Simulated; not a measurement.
# Mn2Se4Cs4, a composed functional +U: a self-consistent calculation at fixed positions

Program: an electronic-structure code (development build), plane waves with its own PAW datasets. The cell is strained, with displaced atoms. It was generated, and needn't be a real material.

## Input

Lengths are in Å, energies in eV and positions fractional. Keys for the starting density, mixing and convergence are left out.

```yaml
crystal:
  lattice:
    - [-0.130145, -0.246222, 6.915447]
    - [7.736889, 0.1767, -0.147766]
    - [4.100263, 7.285721, -3.795419]
  atoms:
    - { symbol: Mn, position: [0.274942, 0.963445, 0.000731] }
    - { symbol: Mn, position: [0.700207, 0.026633, 0.965794] }
    - { symbol: Se, position: [0.898632, 0.270888, 0.787072] }
    - { symbol: Se, position: [0.112396, 0.734463, 0.20655] }
    - { symbol: Se, position: [0.611678, 0.09025, 0.215573] }
    - { symbol: Se, position: [0.440273, 0.912358, 0.822622] }
    - { symbol: Cs, position: [0.11665, 0.157988, 0.289864] }
    - { symbol: Cs, position: [0.86215, 0.783936, 0.737866] }
    - { symbol: Cs, position: [0.375437, 0.479948, 0.742347] }
    - { symbol: Cs, position: [0.65364, 0.515041, 0.287109] }
kpoints:
  mp_grid: { grid: [3, 3, 3], shift: [0.5, 0.0, 0.0] }
magnetization:
  spin_polarized: false
scf:
  occupations: { method: fermi_dirac, width: 0.122 }
  lower_state_search: "off"
hamiltonian:
  pseudopotentials: { kind: paw }
  xc: { exchange: { rpw86: 0.18, b88: 0.82 }, correlation: lda }
  hubbard:
    projectors: all-electron-ortho-atomic
    sites: [{ species: Mn, l: d, u_eff: 6.05 }]
basis:
  ecutwfc: 420
```

## Result

- Free energy: -53011.6145 eV per cell, -5301.1615 eV per atom (its zero depends on the PAW datasets)
- Energy extrapolated to zero smearing: -53011.5523 eV per cell
- Valence electrons: 130
- k-points at the start of the run: 14
- Spin: not polarised

Electrons near each atom are the smooth valence density's integral over a sphere (radii in Å: Mn 1.40, Se 1.40, Cs 1.40). The spheres may overlap, only waves up to 11 Å⁻¹ are summed, and the values aren't ionic charges.

| Atom | Electrons |
|---|---|
| Mn 1 | 14.09 |
| Mn 2 | 14.32 |
| Se 3 | 15.01 |
| Se 4 | 15.02 |
| Se 5 | 15.01 |
| Se 6 | 15.30 |
| Cs 7 | 6.71 |
| Cs 8 | 6.71 |
| Cs 9 | 6.72 |
| Cs 10 | 6.72 |

Eigenvalues of the Hubbard occupation matrices (for one spin):

- Mn 1 3d: 0.05 0.06 0.82 0.98 0.99
- Mn 2 3d: 0.06 0.10 0.73 0.98 0.99

Long-wave Fourier components of the smooth valence density, as its integral over the cell times exp(-iG·r), in electrons:

| h k l | d, Å | Re | Im |
|---|---|---|---|
| 0 0 1 | 7.055 | 40.4 | 2.12 |
| 0 1 1 | 6.908 | 38.5 | 3.02 |
| 0 1 0 | 6.654 | 40.1 | 1.34 |
| 1 0 -1 | 6.380 | -3.53 | 0.92 |
| 1 0 0 | 6.029 | -7.34 | 4.20 |
| 1 -1 -1 | 5.239 | -1.88 | 0.24 |
| 1 1 0 | 5.058 | 3.30 | -0.31 |
| 1 -1 -2 | 4.387 | 24.6 | -0.05 |
| 1 1 -1 | 4.157 | -26.0 | 5.84 |
| 0 1 2 | 4.099 | 21.5 | 11.0 |
| 1 1 1 | 4.066 | 22.1 | -6.49 |
| 1 -1 0 | 4.046 | -38.2 | 1.99 |
| 1 0 -2 | 4.022 | -1.70 | 0.18 |
| 0 1 -1 | 3.941 | 24.8 | 3.58 |

This state isn't known to be the ground state.
